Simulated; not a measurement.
# Cs2NaZrCl6, r2SCAN: a self-consistent calculation at fixed positions

Program: an electronic-structure code (development build), plane waves with its own PAW datasets. The cell is a known structure type with other elements put in, then strained and with its atoms displaced. It was generated, and needn't be a real material.

## Input

Lengths are in Å, energies in eV and positions fractional. Keys for the starting density, mixing and convergence are left out.

```yaml
crystal:
  lattice:
    - [-0.098584, 5.023504, 4.979086]
    - [5.079871, 0.027406, 4.853096]
    - [5.223301, 5.040943, -0.116023]
  atoms:
    - { symbol: Cs, position: [0.253258, 0.255205, 0.248734] }
    - { symbol: Cs, position: [0.75894, 0.751171, 0.755805] }
    - { symbol: Na, position: [0.500614, 0.496526, 0.510181] }
    - { symbol: Zr, position: [0.996623, 0.008232, 0.017325] }
    - { symbol: Cl, position: [0.230518, 0.763754, 0.783775] }
    - { symbol: Cl, position: [0.775476, 0.235068, 0.765044] }
    - { symbol: Cl, position: [0.755004, 0.258952, 0.23125] }
    - { symbol: Cl, position: [0.249158, 0.789597, 0.212703] }
    - { symbol: Cl, position: [0.775756, 0.760099, 0.237223] }
    - { symbol: Cl, position: [0.222387, 0.235179, 0.762599] }
kpoints:
  mp_grid: { grid: [3, 3, 3], shift: [0.0, 0.0, 0.0] }
magnetization:
  spin_polarized: false
scf:
  occupations: { method: fermi_dirac }
  lower_state_search: "off"
hamiltonian:
  pseudopotentials: { kind: paw }
  xc: r2scan
basis:
  ecutwfc: 500
```

## Result

- Free energy: -23576.6746 eV per cell, -2357.6675 eV per atom (its zero depends on the PAW datasets)
- Energy extrapolated to zero smearing: -23576.5793 eV per cell
- Valence electrons: 81
- k-points at the start of the run: 14
- Spin: not polarised

Electrons near each atom are the smooth valence density's integral over a sphere (radii in Å: Cs 1.40, Na 1.40, Zr 1.40, Cl 1.28). The spheres may overlap, only waves up to 11 Å⁻¹ are summed, and the values aren't ionic charges.

| Atom | Electrons |
|---|---|
| Cs 1 | 6.70 |
| Cs 2 | 6.70 |
| Na 3 | 8.32 |
| Zr 4 | 10.59 |
| Cl 5 | 6.32 |
| Cl 6 | 6.36 |
| Cl 7 | 6.33 |
| Cl 8 | 6.41 |
| Cl 9 | 6.37 |
| Cl 10 | 6.41 |

Long-wave Fourier components of the smooth valence density, as its integral over the cell times exp(-iG·r), in electrons:

| h k l | d, Å | Re | Im |
|---|---|---|---|
| 0 0 1 | 5.948 | 6.70 | -0.44 |
| 1 0 0 | 5.923 | 5.69 | 0.21 |
| 1 1 1 | 5.772 | 5.13 | -0.98 |
| 0 1 0 | 5.731 | 4.41 | -0.81 |
| 0 1 1 | 5.196 | 16.3 | 0.04 |
| 1 0 1 | 5.018 | 16.4 | -0.58 |
| 1 1 0 | 4.970 | 16.3 | -1.66 |
| 1 0 -1 | 3.680 | 14.1 | -1.01 |
| 1 1 2 | 3.626 | 13.9 | -1.91 |
| 1 -1 0 | 3.594 | 13.8 | -0.93 |
| 2 1 1 | 3.535 | 13.9 | -1.15 |
| 0 1 -1 | 3.527 | 13.8 | 1.84 |
| 1 2 1 | 3.509 | 13.3 | -2.67 |
| 0 1 2 | 3.160 | -1.62 | -0.45 |

This state isn't known to be the ground state.
